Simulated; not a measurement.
# Tm2Gd2B2, PBEsol: a self-consistent calculation at fixed positions

Program: an electronic-structure code (development build), plane waves with its own PAW datasets. The cell is a known structure type with other elements put in, at an estimated volume. It was generated, and needn't be a real material.

## Input

Lengths are in Å, energies in eV and positions fractional. Keys for the starting density, mixing and convergence are left out.

```yaml
crystal:
  lattice:
    - [4.124084, 0.0, 0.0]
    - [0.0, 4.124084, 0.0]
    - [0.0, 0.0, 7.787444]
  atoms:
    - { symbol: Tm, position: [0.75, 0.25, 0.0] }
    - { symbol: Tm, position: [0.25, 0.75, 0.0] }
    - { symbol: Gd, position: [0.25, 0.25, 0.651] }
    - { symbol: Gd, position: [0.75, 0.75, 0.349] }
    - { symbol: B, position: [0.25, 0.25, 0.244] }
    - { symbol: B, position: [0.75, 0.75, 0.756] }
kpoints:
  mp_grid: { grid: [5, 5, 3], shift: [0.0, 0.0, 0.5] }
magnetization:
  spin_polarized: false
scf:
  occupations: { method: fermi_dirac }
  lower_state_search: "off"
hamiltonian:
  pseudopotentials: { kind: paw }
  xc: pbesol
basis:
  ecutwfc: 420
```

## Result

- Free energy: -44337.0543 eV per cell, -7389.5091 eV per atom (its zero depends on the PAW datasets)
- Energy extrapolated to zero smearing: -44335.9631 eV per cell
- Valence electrons: 88
- k-points at the start of the run: 12
- Spin: not polarised

Electrons near each atom are the smooth valence density's integral over a sphere (radii in Å: Tm 1.40, Gd 1.40, B 1.15). The spheres may overlap, only waves up to 11 Å⁻¹ are summed, and the values aren't ionic charges.

| Atom | Electrons |
|---|---|
| Tm 1 | 21.13 |
| Tm 2 | 21.13 |
| Gd 3 | 15.80 |
| Gd 4 | 15.80 |
| B 5 | 2.37 |
| B 6 | 2.37 |

Long-wave Fourier components of the smooth valence density, as its integral over the cell times exp(-iG·r), in electrons:

| h k l | d, Å | Re | Im |
|---|---|---|---|
| 0 0 1 | 7.787 | 24.1 | 0.00 |
| 0 0 2 | 3.894 | 23.7 | 0.00 |
| 0 1 1 | 3.645 | 16.1 | 0.00 |
| 0 1 -1 | 3.645 | -16.1 | 0.00 |
| 1 0 1 | 3.645 | 16.1 | 0.00 |
| 1 0 -1 | 3.645 | -16.1 | 0.00 |
| 1 1 0 | 2.916 | 7.89 | 0.00 |
| 1 -1 0 | 2.916 | -7.89 | 0.00 |
| 0 1 2 | 2.831 | -19.2 | 0.00 |
| 0 1 -2 | 2.831 | 19.2 | 0.00 |
| 1 0 2 | 2.831 | -19.2 | 0.00 |
| 1 0 -2 | 2.831 | 19.2 | 0.00 |
| 1 1 1 | 2.731 | 41.0 | 0.00 |
| 1 1 -1 | 2.731 | 41.0 | 0.00 |

This state isn't known to be the ground state.
